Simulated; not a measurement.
# NNi3, a composed functional: a self-consistent calculation at fixed positions

Program: an electronic-structure code (development build), plane waves with its own PAW datasets. The cell is a known structure type with other elements put in, then strained and with its atoms displaced. It was generated, and needn't be a real material.

## Input

Lengths are in Å, energies in eV and positions fractional. Keys for the starting density, mixing and convergence are left out.

```yaml
crystal:
  lattice:
    - [3.715334, -0.070495, 0.027681]
    - [-0.070495, 3.754965, 0.007293]
    - [0.027681, 0.007293, 3.622418]
  atoms:
    - { symbol: "N", position: [0.016662, 0.998024, 0.984599] }
    - { symbol: Ni, position: [0.495623, 0.990108, 0.000804] }
    - { symbol: Ni, position: [0.997132, 0.479621, 0.974526] }
    - { symbol: Ni, position: [0.999551, 0.013797, 0.498121] }
kpoints:
  mp_grid: { grid: [5, 5, 5], shift: [0.0, 0.0, 0.0] }
magnetization:
  spin_polarized: false
scf:
  occupations: { method: fermi_dirac, width: 0.0139 }
  lower_state_search: "off"
hamiltonian:
  pseudopotentials: { kind: paw }
  xc: { exchange: { slater: 0.2, b88: 0.8 }, correlation: pbe }
basis:
  ecutwfc: 420
```

## Result

- Free energy: -17861.0998 eV per cell, -4465.2750 eV per atom (its zero depends on the PAW datasets)
- Energy extrapolated to zero smearing: -17861.0982 eV per cell
- Valence electrons: 59
- k-points at the start of the run: 63
- Spin: not polarised

Electrons near each atom are the smooth valence density's integral over a sphere (radii in Å: N 1.02, Ni 1.38). The spheres may overlap, only waves up to 11 Å⁻¹ are summed, and the values aren't ionic charges.

| Atom | Electrons |
|---|---|
| N 1 | 5.31 |
| Ni 2 | 18.19 |
| Ni 3 | 18.09 |
| Ni 4 | 18.36 |

Long-wave Fourier components of the smooth valence density, as its integral over the cell times exp(-iG·r), in electrons:

| h k l | d, Å | Re | Im |
|---|---|---|---|
| 0 1 0 | 3.753 | 18.6 | -2.24 |
| 1 0 0 | 3.713 | 18.5 | -0.51 |
| 0 0 1 | 3.622 | 18.1 | 2.46 |
| 1 -1 0 | 2.691 | -9.83 | 2.65 |
| 1 0 1 | 2.613 | -9.90 | 1.74 |
| 0 1 1 | 2.612 | -9.18 | -1.61 |
| 0 1 -1 | 2.600 | -9.65 | 2.21 |
| 1 1 0 | 2.591 | -9.54 | -4.30 |
| 1 0 -1 | 2.573 | -9.81 | -2.67 |
| 1 -1 1 | 2.168 | -31.1 | -1.29 |
| 1 -1 -1 | 2.152 | -30.6 | 1.93 |
| 1 1 1 | 2.121 | -30.1 | -3.45 |
| 1 1 -1 | 2.094 | -30.4 | -0.28 |
| 0 2 0 | 1.877 | 31.1 | 2.12 |

This state isn't known to be the ground state.
